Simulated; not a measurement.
# NaSe, a composed functional: a self-consistent calculation at fixed positions

Program: an electronic-structure code (development build), plane waves with its own PAW datasets. The cell is a known structure type with other elements put in, at an estimated volume. It was generated, and needn't be a real material.

## Input

Lengths are in Å, energies in eV and positions fractional. Keys for the starting density, mixing and convergence are left out.

```yaml
crystal:
  lattice:
    - [0.0, 2.652261, 2.652261]
    - [2.652261, 0.0, 2.652261]
    - [2.652261, 2.652261, 0.0]
  atoms:
    - { symbol: Na, position: [0.0, 0.0, 0.0] }
    - { symbol: Se, position: [0.5, 0.5, 0.5] }
kpoints:
  mp_grid: { grid: [4, 4, 4], shift: [0, 0, 0] }
magnetization:
  spin_polarized: false
scf:
  occupations: { method: fermi_dirac }
hamiltonian:
  pseudopotentials: { kind: paw }
  xc: { exchange: pbe, correlation: pbe, exx: { coeff: 0.162 } }
basis:
  ecutwfc: 420
```

## Result

The hybrid ran on the mesh above. Its free energy and density were then corrected to a 6×6×6 mesh, by adding the change that a PBE run showed between the two meshes.

- Free energy: -6956.6915 eV per cell, -3478.3457 eV per atom (its zero depends on the PAW datasets)
- Valence electrons: 25
- k-points at the start of the run: 8
- Spin: not polarised

Electrons near each atom are the smooth valence density's integral over a sphere (radii in Å: Na 1.40, Se 1.40). The spheres may overlap, only waves up to 11 Å⁻¹ are summed, and the values aren't ionic charges.

| Atom | Electrons |
|---|---|
| Na 1 | 8.68 |
| Se 2 | 14.98 |

Long-wave Fourier components of the smooth valence density, as its integral over the cell times exp(-iG·r), in electrons:

| h k l | d, Å | Re | Im |
|---|---|---|---|
| 0 0 1 | 3.063 | -4.30 | 0.00 |
| 0 1 0 | 3.063 | -4.30 | 0.00 |
| 1 0 0 | 3.063 | -4.30 | 0.00 |
| 1 1 1 | 3.063 | -4.30 | 0.00 |
| 0 1 1 | 2.652 | 16.3 | 0.00 |
| 1 0 1 | 2.652 | 16.3 | 0.00 |
| 1 1 0 | 2.652 | 16.3 | 0.00 |
| 0 1 -1 | 1.875 | 12.3 | 0.00 |
| 1 0 -1 | 1.875 | 12.3 | 0.00 |
| 1 1 2 | 1.875 | 12.3 | 0.00 |
| 1 2 1 | 1.875 | 12.3 | 0.00 |
| 1 -1 0 | 1.875 | 12.3 | 0.00 |
| 2 1 1 | 1.875 | 12.3 | 0.00 |
| 0 1 2 | 1.599 | -1.75 | 0.00 |

This state isn't known to be the ground state.
